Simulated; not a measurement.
# TmN, PBE: a self-consistent calculation at fixed positions

Program: an electronic-structure code (development build), plane waves with its own PAW datasets. The cell is a known structure type with other elements put in, then strained and with its atoms displaced. It was generated, and needn't be a real material.

## Input

Lengths are in Å, energies in eV and positions fractional. Keys for the starting density, mixing and convergence are left out.

```yaml
crystal:
  lattice:
    - [0.050367, 2.419192, 2.383028]
    - [2.42875, 0.006522, 2.426872]
    - [2.415005, 2.449291, 0.020268]
  atoms:
    - { symbol: Tm, position: [0.882065, 0.991476, 0.112167] }
    - { symbol: "N", position: [0.539953, 0.415247, 0.541166] }
kpoints:
  mp_grid: { grid: [7, 6, 6], shift: [0.5, 0.5, 0.5] }
magnetization:
  spin_polarized: false
scf:
  occupations: { method: fermi_dirac }
  lower_state_search: "off"
hamiltonian:
  pseudopotentials: { kind: paw }
  xc: pbe
basis:
  ecutwfc: 420
```

## Result

- Free energy: -13297.4636 eV per cell, -6648.7318 eV per atom (its zero depends on the PAW datasets)
- Energy extrapolated to zero smearing: -13297.3098 eV per cell
- Valence electrons: 28
- k-points at the start of the run: 126
- Spin: not polarised

Electrons near each atom are the smooth valence density's integral over a sphere (radii in Å: Tm 1.40, N 1.02). The spheres may overlap, only waves up to 11 Å⁻¹ are summed, and the values aren't ionic charges.

| Atom | Electrons |
|---|---|
| Tm 1 | 21.21 |
| N 2 | 4.88 |

Long-wave Fourier components of the smooth valence density, as its integral over the cell times exp(-iG·r), in electrons:

| h k l | d, Å | Re | Im |
|---|---|---|---|
| 1 1 1 | 2.809 | 11.8 | 1.28 |
| 0 1 0 | 2.800 | 12.2 | -0.87 |
| 0 0 1 | 2.777 | 8.28 | -8.90 |
| 1 0 0 | 2.732 | 7.86 | 10.9 |
| 1 0 1 | 2.431 | 16.1 | -0.91 |
| 0 1 1 | 2.396 | 13.4 | -7.39 |
| 1 1 0 | 2.394 | 12.1 | 10.4 |
| 1 1 2 | 1.720 | 9.35 | -5.92 |
| 1 2 1 | 1.717 | 10.8 | 2.16 |
| 0 1 -1 | 1.714 | 8.05 | 7.69 |
| 2 1 1 | 1.697 | 7.84 | 6.73 |
| 1 -1 0 | 1.693 | 8.37 | 5.02 |
| 1 0 -1 | 1.671 | 2.55 | 9.29 |
| 1 0 2 | 1.468 | 5.49 | -4.19 |

This state isn't known to be the ground state.
